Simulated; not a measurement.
# Cd6Sb2Cl6, r2SCAN: a self-consistent calculation at fixed positions

Program: an electronic-structure code (development build), plane waves with its own PAW datasets. The cell is a known structure type with other elements put in, then strained and with its atoms displaced. It was generated, and needn't be a real material.

## Input

Lengths are in Å, energies in eV and positions fractional. Keys for the starting density, mixing and convergence are left out.

```yaml
crystal:
  lattice:
    - [4.011489, 6.910016, 0.100676]
    - [-3.839225, 6.81056, 0.018164]
    - [0.077107, 0.064118, 7.627057]
  atoms:
    - { symbol: Cd, position: [0.014392, 0.987251, 0.489617] }
    - { symbol: Cd, position: [0.520879, 0.484099, 0.010044] }
    - { symbol: Cd, position: [0.002361, 0.484522, 0.007541] }
    - { symbol: Cd, position: [0.511747, 0.993655, 0.008267] }
    - { symbol: Cd, position: [0.327054, 0.318433, 0.4888] }
    - { symbol: Cd, position: [0.66919, 0.667972, 0.493306] }
    - { symbol: Sb, position: [0.341202, 0.325077, 0.855229] }
    - { symbol: Sb, position: [0.658739, 0.683002, 0.152426] }
    - { symbol: Cl, position: [0.185891, 0.167849, 0.34841] }
    - { symbol: Cl, position: [0.649884, 0.187653, 0.332497] }
    - { symbol: Cl, position: [0.168459, 0.658616, 0.358877] }
    - { symbol: Cl, position: [0.834189, 0.826937, 0.665738] }
    - { symbol: Cl, position: [0.322094, 0.817274, 0.684159] }
    - { symbol: Cl, position: [0.828679, 0.338102, 0.679226] }
kpoints:
  mp_grid: { grid: [3, 3, 3], shift: [0.5, 0.0, 0.5] }
magnetization:
  spin_polarized: false
scf:
  occupations: { method: fermi_dirac }
  lower_state_search: "off"
hamiltonian:
  pseudopotentials: { kind: paw }
  xc: r2scan
basis:
  ecutwfc: 500
```

## Result

- Free energy: -69119.2051 eV per cell, -4937.0861 eV per atom (its zero depends on the PAW datasets)
- Energy extrapolated to zero smearing: -69119.2051 eV per cell
- Valence electrons: 192
- k-points at the start of the run: 14
- Spin: not polarised

Electrons near each atom are the smooth valence density's integral over a sphere (radii in Å: Cd 1.40, Sb 1.40, Cl 1.28). The spheres may overlap, only waves up to 11 Å⁻¹ are summed, and the values aren't ionic charges.

| Atom | Electrons |
|---|---|
| Cd 1 | 18.55 |
| Cd 2 | 18.75 |
| Cd 3 | 18.77 |
| Cd 4 | 18.94 |
| Cd 5 | 18.79 |
| Cd 6 | 18.62 |
| Sb 7 | 13.36 |
| Sb 8 | 13.51 |
| Cl 9 | 6.31 |
| Cl 10 | 6.22 |
| Cl 11 | 6.28 |
| Cl 12 | 6.21 |
| Cl 13 | 6.20 |
| Cl 14 | 6.19 |

Long-wave Fourier components of the smooth valence density, as its integral over the cell times exp(-iG·r), in electrons:

| h k l | d, Å | Re | Im |
|---|---|---|---|
| 0 0 1 | 7.625 | -2.97 | -5.15 |
| 1 0 0 | 6.886 | -26.6 | 0.73 |
| 1 1 0 | 6.858 | -28.4 | -1.39 |
| 0 1 0 | 6.739 | -23.8 | -1.81 |
| 1 0 1 | 5.178 | -20.2 | 8.52 |
| 1 1 1 | 5.142 | -32.7 | 1.68 |
| 0 1 -1 | 5.073 | -34.1 | -4.20 |
| 1 1 -1 | 5.057 | -16.6 | -3.68 |
| 1 0 -1 | 5.045 | -36.5 | 3.04 |
| 0 1 1 | 5.027 | -18.4 | -3.29 |
| 2 1 0 | 3.994 | 43.3 | -0.50 |
| 1 -1 0 | 3.924 | 42.4 | -4.86 |
| 1 2 0 | 3.908 | 41.9 | 5.17 |
| 0 0 2 | 3.812 | 72.0 | 2.53 |

This state isn't known to be the ground state.
